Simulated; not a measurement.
# Ta2Co2O4, LDA: a self-consistent calculation at fixed positions

Program: an electronic-structure code (development build), plane waves with its own PAW datasets. The cell is a known structure type with other elements put in, at an estimated volume. It was generated, and needn't be a real material.

## Input

Lengths are in Å, energies in eV and positions fractional. Keys for the starting density, mixing and convergence are left out.

```yaml
crystal:
  lattice:
    - [3.67642875, 0.0, 3.16952422]
    - [0.0, 3.67642875, 0.0]
    - [3.67642875, 0.0, -3.16952422]
  atoms:
    - { symbol: Ta, position: [0.0, 0.5, 0.5] }
    - { symbol: Ta, position: [0.5, 0.5, 0.0] }
    - { symbol: Co, position: [0.0, 0.0, 0.0], spin: 3, spin_axis: [0.47368, 0.71878, -0.5089] }
    - { symbol: Co, position: [0.5, 0.0, 0.5], spin: 3, spin_axis: [0.55904, -0.02196, -0.82885] }
    - { symbol: O, position: [0.25, 0.0, 0.25] }
    - { symbol: O, position: [0.75, 0.0, 0.75] }
    - { symbol: O, position: [0.0, 0.5, 0.0] }
    - { symbol: O, position: [0.5, 0.5, 0.5] }
kpoints:
  mp_grid: { grid: [4, 5, 4], shift: [0.5, 0.5, 0.5] }
magnetization:
  noncollinear: true
  spin_orbit: false
scf:
  occupations: { method: fermi_dirac }
hamiltonian:
  pseudopotentials: { kind: paw }
  xc: lda
basis:
  ecutwfc: 420
```

## Result

- Free energy: -31707.9262 eV per cell, -3963.4908 eV per atom (its zero depends on the PAW datasets)
- Energy extrapolated to zero smearing: -31707.8279 eV per cell
- Valence electrons: 84
- k-points at the start of the run: 18
- Spin: spinor wavefunctions, with every site's spin moment under 0.01 μB

Electrons near each atom are the smooth valence density's integral over a sphere (radii in Å: Ta 1.40, Co 1.39, O 0.95). The spheres may overlap, only waves up to 11 Å⁻¹ are summed, and the values aren't ionic charges.

| Atom | Electrons |
|---|---|
| Ta 1 | 10.93 |
| Ta 2 | 10.93 |
| Co 3 | 18.15 |
| Co 4 | 18.15 |
| O 5 | 5.72 |
| O 6 | 5.72 |
| O 7 | 5.72 |
| O 8 | 5.72 |

Long-wave Fourier components of the smooth valence density, as its integral over the cell times exp(-iG·r), in electrons:

| h k l | d, Å | Re | Im |
|---|---|---|---|
| 0 1 0 | 3.676 | 11.8 | 0.00 |
| 1 0 1 | 3.676 | 11.7 | 0.00 |
| 1 0 -1 | 3.170 | 30.1 | 0.00 |
| 1 1 1 | 2.600 | 18.5 | 0.00 |
| 1 -1 1 | 2.600 | 18.5 | 0.00 |
| 0 0 2 | 2.401 | 31.5 | 0.00 |
| 1 1 -1 | 2.401 | 31.5 | 0.00 |
| 1 -1 -1 | 2.401 | 31.5 | 0.00 |
| 2 0 0 | 2.401 | 31.5 | 0.00 |
| 0 1 2 | 2.010 | 0.35 | 0.00 |
| 0 1 -2 | 2.010 | 0.35 | 0.00 |
| 2 1 0 | 2.010 | 0.35 | 0.00 |
| 2 -1 0 | 2.010 | 0.35 | 0.00 |
| 0 2 0 | 1.838 | 34.3 | 0.00 |

This state isn't known to be the ground state.
